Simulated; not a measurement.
# Sr2Se2O6, HSE06: a self-consistent calculation at fixed positions

Program: an electronic-structure code (development build), plane waves with its own PAW datasets. The cell is strained, with displaced atoms. It was generated, and needn't be a real material.

## Input

Lengths are in Å, energies in eV and positions fractional. Keys for the starting density, mixing and convergence are left out.

```yaml
crystal:
  lattice:
    - [6.631236, 0.000538, -0.08506]
    - [0.000448, 5.495346, 0.0345]
    - [-1.40106, 0.026676, 4.231192]
  atoms:
    - { symbol: Sr, position: [0.709987, 0.248541, 0.356668] }
    - { symbol: Sr, position: [0.304592, 0.750613, 0.643954] }
    - { symbol: Se, position: [0.147547, 0.246599, 0.058855] }
    - { symbol: Se, position: [0.836023, 0.752439, 0.937652] }
    - { symbol: O, position: [0.10706, 0.248944, 0.664264] }
    - { symbol: O, position: [0.887262, 0.740969, 0.32047] }
    - { symbol: O, position: [0.329199, 0.493286, 0.173333] }
    - { symbol: O, position: [0.666467, 0.000591, 0.819721] }
    - { symbol: O, position: [0.665013, 0.520366, 0.828478] }
    - { symbol: O, position: [0.331885, 0.009163, 0.173452] }
kpoints:
  mp_grid: { grid: [2, 2, 3], shift: [0, 0, 0] }
magnetization:
  spin_polarized: false
scf:
  occupations: { method: fermi_dirac, width: 0.0205 }
hamiltonian:
  pseudopotentials: { kind: paw }
  xc: hse06
basis:
  ecutwfc: 420
```

## Result

The hybrid ran on the mesh above. Its free energy and density were then corrected to a 3×4×4 mesh, by adding the change that a PBE run showed between the two meshes.

- Free energy: -21441.4573 eV per cell, -2144.1457 eV per atom (its zero depends on the PAW datasets)
- Valence electrons: 88
- k-points at the start of the run: 8
- Spin: not polarised

Electrons near each atom are the smooth valence density's integral over a sphere (radii in Å: Sr 1.40, Se 1.40, O 0.95). The spheres may overlap, only waves up to 11 Å⁻¹ are summed, and the values aren't ionic charges.

| Atom | Electrons |
|---|---|
| Sr 1 | 7.98 |
| Sr 2 | 8.00 |
| Se 3 | 16.51 |
| Se 4 | 17.16 |
| O 5 | 5.80 |
| O 6 | 5.87 |
| O 7 | 5.72 |
| O 8 | 5.78 |
| O 9 | 5.84 |
| O 10 | 5.75 |

Long-wave Fourier components of the smooth valence density, as the integral over the cell of the density times exp(-iG·r), in electrons:

| h k l | d, Å | Re | Im |
|---|---|---|---|
| 1 0 0 | 6.268 | 8.63 | 1.03 |
| 0 1 0 | 5.495 | 0.36 | 0.14 |
| 0 0 1 | 4.213 | 20.1 | 0.13 |
| 1 0 -1 | 4.186 | 15.4 | 1.49 |
| 1 1 0 | 4.141 | -16.3 | -1.89 |
| 1 -1 0 | 4.123 | 16.2 | 1.66 |
| 0 1 1 | 3.364 | -8.97 | 0.81 |
| 1 -1 -1 | 3.346 | 26.5 | -0.40 |
| 0 1 -1 | 3.323 | 9.31 | 0.00 |
| 1 1 -1 | 3.314 | -24.8 | -0.29 |
| 2 0 0 | 3.134 | -23.7 | -0.20 |
| 1 0 1 | 3.064 | -3.16 | -0.38 |
| 2 0 -1 | 3.033 | -17.8 | -0.99 |
| 0 2 0 | 2.748 | -20.1 | -1.96 |

This state isn't known to be the ground state.
